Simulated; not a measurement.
# W2Zn2O8, PBE: a self-consistent calculation at fixed positions

Program: an electronic-structure code (development build), plane waves with its own PAW datasets. The cell is a slab in vacuum. It was generated, and needn't be a real material.

## Input

Lengths are in Å, energies in eV and positions fractional. Keys for the starting density, mixing and convergence are left out.

```yaml
crystal:
  lattice:
    - [5.000115, 0.0, 0.0]
    - [-0.053086, 4.754148, 0.0]
    - [0.0, 0.0, 14.05223]
  atoms:
    - { symbol: W, position: [0.237094, 0.978751, 0.281514] }
    - { symbol: W, position: [0.731862, 0.999586, 0.129621] }
    - { symbol: Zn, position: [0.255144, 0.496149, 0.076898] }
    - { symbol: Zn, position: [0.741748, 0.493685, 0.340993] }
    - { symbol: O, position: [0.926165, 0.216745, 0.252162] }
    - { symbol: O, position: [0.5612, 0.789289, 0.250533] }
    - { symbol: O, position: [0.058336, 0.78933, 0.162812] }
    - { symbol: O, position: [0.426056, 0.214915, 0.161601] }
    - { symbol: O, position: [0.382619, 0.267465, 0.358803] }
    - { symbol: O, position: [0.091771, 0.74408, 0.363676] }
    - { symbol: O, position: [0.591445, 0.74449, 0.049832] }
    - { symbol: O, position: [0.901023, 0.254576, 0.054761] }
kpoints:
  mp_grid: { grid: [4, 4, 1], shift: [0.5, 0.5, 0.0] }
magnetization:
  spin_polarized: false
scf:
  occupations: { method: fermi_dirac }
  lower_state_search: "off"
hamiltonian:
  pseudopotentials: { kind: paw }
  xc: pbe
basis:
  ecutwfc: 420
```

## Result

- Free energy: -31948.9427 eV per cell, -2662.4119 eV per atom (its zero depends on the PAW datasets)
- Energy extrapolated to zero smearing: -31948.9427 eV per cell
- Valence electrons: 100
- k-points at the start of the run: 8
- Spin: not polarised

Electrons near each atom are the smooth valence density's integral over a sphere (radii in Å: W 1.40, Zn 1.40, O 0.95). The spheres may overlap, only waves up to 11 Å⁻¹ are summed, and the values aren't ionic charges.

| Atom | Electrons |
|---|---|
| W 1 | 13.38 |
| W 2 | 13.44 |
| Zn 3 | 11.21 |
| Zn 4 | 11.13 |
| O 5 | 5.72 |
| O 6 | 5.77 |
| O 7 | 5.75 |
| O 8 | 5.77 |
| O 9 | 5.64 |
| O 10 | 5.74 |
| O 11 | 5.72 |
| O 12 | 5.70 |

Long-wave Fourier components of the smooth valence density, as its integral over the cell times exp(-iG·r), in electrons:

| h k l | d, Å | Re | Im |
|---|---|---|---|
| 0 0 1 | 14.052 | 20.3 | -73.2 |
| 0 0 2 | 7.026 | -19.7 | -12.2 |
| 1 0 0 | 5.000 | -0.75 | -0.47 |
| 0 1 0 | 4.754 | 4.18 | 0.59 |
| 1 0 1 | 4.710 | -2.77 | 2.76 |
| 1 0 -1 | 4.710 | -0.28 | 2.41 |
| 0 0 3 | 4.684 | 13.7 | -13.9 |
| 0 1 1 | 4.503 | 3.39 | -8.01 |
| 0 1 -1 | 4.503 | 2.41 | 7.42 |
| 1 0 2 | 4.074 | 1.54 | 3.43 |
| 1 0 -2 | 4.074 | -2.96 | 0.48 |
| 0 1 2 | 3.938 | -14.1 | -9.49 |
| 0 1 -2 | 3.938 | -13.0 | 8.35 |
| 0 0 4 | 3.513 | -14.2 | -25.4 |

This state isn't known to be the ground state.
